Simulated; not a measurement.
# Cs2Sc2S4Bi2O4HoBr, PBE: a self-consistent calculation at fixed positions

Program: an electronic-structure code (development build), plane waves with its own PAW datasets. The cell is a stack of two films. It was generated, and needn't be a real material.

## Input

Lengths are in Å, energies in eV and positions fractional. Keys for the starting density, mixing and convergence are left out.

```yaml
crystal:
  lattice:
    - [9.350235, 0.105837, -0.006896]
    - [0.045754, 4.003547, -0.004117]
    - [-0.008062, -0.011134, 10.699205]
  atoms:
    - { symbol: Cs, position: [0.057342, 0.784977, 0.135355] }
    - { symbol: Cs, position: [0.253568, 0.290328, 0.425003] }
    - { symbol: Sc, position: [0.555938, 0.78988, 0.132014] }
    - { symbol: Sc, position: [0.744074, 0.303524, 0.422772] }
    - { symbol: S, position: [0.771338, 0.325805, 0.15839] }
    - { symbol: S, position: [0.968109, 0.790253, 0.448506] }
    - { symbol: S, position: [0.335965, 0.271516, 0.129652] }
    - { symbol: S, position: [0.540567, 0.799692, 0.399039] }
    - { symbol: Bi, position: [0.318526, 0.300073, 0.864711] }
    - { symbol: Bi, position: [0.859801, 0.234402, 0.863113] }
    - { symbol: O, position: [0.43199, 0.27673, 0.683099] }
    - { symbol: O, position: [0.429344, 0.801881, 0.865991] }
    - { symbol: O, position: [0.738967, 0.251707, 0.689317] }
    - { symbol: O, position: [0.730933, 0.781424, 0.876111] }
    - { symbol: Ho, position: [0.580808, 0.775129, 0.692139] }
    - { symbol: Br, position: [0.068391, 0.759577, 0.702134] }
kpoints:
  mp_grid: { grid: [2, 5, 2], shift: [0.5, 0.0, 0.0] }
magnetization:
  spin_polarized: false
scf:
  occupations: { method: fermi_dirac }
  lower_state_search: "off"
hamiltonian:
  pseudopotentials: { kind: paw }
  xc: pbe
basis:
  ecutwfc: 420
```

## Result

- Free energy: -60397.2377 eV per cell, -3774.8274 eV per atom (its zero depends on the PAW datasets)
- Energy extrapolated to zero smearing: -60396.8368 eV per cell
- Valence electrons: 146
- k-points at the start of the run: 10
- Spin: not polarised

Electrons near each atom are the smooth valence density's integral over a sphere (radii in Å: Cs 1.40, Sc 1.40, S 1.32, Bi 1.40, O 0.95, Ho 1.40, Br 1.40). The spheres may overlap, only waves up to 11 Å⁻¹ are summed, and the values aren't ionic charges.

| Atom | Electrons |
|---|---|
| Cs 1 | 6.72 |
| Cs 2 | 6.72 |
| Sc 3 | 9.12 |
| Sc 4 | 9.16 |
| S 5 | 5.24 |
| S 6 | 5.17 |
| S 7 | 5.28 |
| S 8 | 5.27 |
| Bi 9 | 12.69 |
| Bi 10 | 12.65 |
| O 11 | 5.57 |
| O 12 | 5.61 |
| O 13 | 5.57 |
| O 14 | 5.56 |
| Ho 15 | 18.82 |
| Br 16 | 6.00 |

Long-wave Fourier components of the smooth valence density, as its integral over the cell times exp(-iG·r), in electrons:

| h k l | d, Å | Re | Im |
|---|---|---|---|
| 0 0 1 | 10.699 | 5.75 | 29.4 |
| 1 0 0 | 9.348 | -24.9 | 18.0 |
| 1 0 -1 | 7.045 | 7.09 | 6.66 |
| 1 0 1 | 7.035 | -5.41 | -19.4 |
| 0 0 2 | 5.350 | -19.4 | 7.29 |
| 2 0 0 | 4.674 | -2.56 | 2.87 |
| 1 0 -2 | 4.646 | 11.0 | -16.3 |
| 1 0 2 | 4.640 | 14.9 | 5.04 |
| 2 0 -1 | 4.286 | 3.21 | 14.6 |
| 2 0 1 | 4.281 | -8.87 | 17.8 |
| 0 1 0 | 4.003 | 1.45 | 0.55 |
| 0 1 -1 | 3.752 | 2.54 | -3.44 |
| 0 1 1 | 3.747 | 1.08 | 1.46 |
| 1 1 0 | 3.710 | -8.17 | -9.46 |

This state isn't known to be the ground state.
